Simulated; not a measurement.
# B2Ho, a composed functional: a self-consistent calculation at fixed positions

Program: an electronic-structure code (development build), plane waves with its own PAW datasets. The cell matches entry 1510717 of the Crystallography Open Database, at 1.025 times its volume per atom.

## Input

Lengths are in Å, energies in eV and positions fractional. Keys for the starting density, mixing and convergence are left out.

```yaml
crystal:
  lattice:
    - [3.307635, 0.0, 0.0]
    - [-1.653817, 2.864496, 0.0]
    - [0.0, 0.0, 3.843953]
  atoms:
    - { symbol: B, position: [0.3333, 0.6667, 0.5] }
    - { symbol: B, position: [0.6666, 0.3333, 0.5] }
    - { symbol: Ho, position: [0.0, 0.0, 0.0] }
kpoints:
  mp_grid: { grid: [6, 6, 5], shift: [0.0, 0.0, 0.0] }
magnetization:
  spin_polarized: false
scf:
  occupations: { method: tetrahedron }
  lower_state_search: "off"
hamiltonian:
  pseudopotentials: { kind: paw }
  xc: { exchange: { rpw86: 0.39, rpbe: 0.61 }, correlation: pbe }
basis:
  ecutwfc: 420
```

## Result

- Free energy: -11665.8793 eV per cell, -3888.6264 eV per atom (its zero depends on the PAW datasets)
- Valence electrons: 27
- k-points at the start of the run: 39
- Spin: not polarised

Electrons near each atom are the smooth valence density's integral over a sphere (radii in Å: B 1.15, Ho 1.40). The spheres may overlap, only waves up to 11 Å⁻¹ are summed, and the values aren't ionic charges.

| Atom | Electrons |
|---|---|
| B 1 | 2.91 |
| B 2 | 2.91 |
| Ho 3 | 19.14 |

Long-wave Fourier components of the smooth valence density, as its integral over the cell times exp(-iG·r), in electrons:

| h k l | d, Å | Re | Im |
|---|---|---|---|
| 0 0 1 | 3.844 | 11.9 | 0.00 |
| 0 1 0 | 2.865 | 11.8 | 0.00 |
| 1 0 0 | 2.865 | 11.8 | 0.00 |
| 1 -1 0 | 2.865 | 11.8 | 0.00 |
| 0 1 1 | 2.297 | 11.7 | 0.00 |
| 0 1 -1 | 2.297 | 11.7 | 0.00 |
| 1 0 1 | 2.297 | 11.7 | 0.00 |
| 1 0 -1 | 2.297 | 11.7 | 0.00 |
| 1 -1 1 | 2.297 | 11.7 | 0.00 |
| 1 -1 -1 | 2.297 | 11.7 | 0.00 |
| 0 0 2 | 1.922 | 9.57 | 0.00 |
| 1 1 0 | 1.654 | 7.35 | 0.00 |
| 1 -2 0 | 1.654 | 7.35 | 0.00 |
| 2 -1 0 | 1.654 | 7.35 | 0.00 |

This state isn't known to be the ground state.
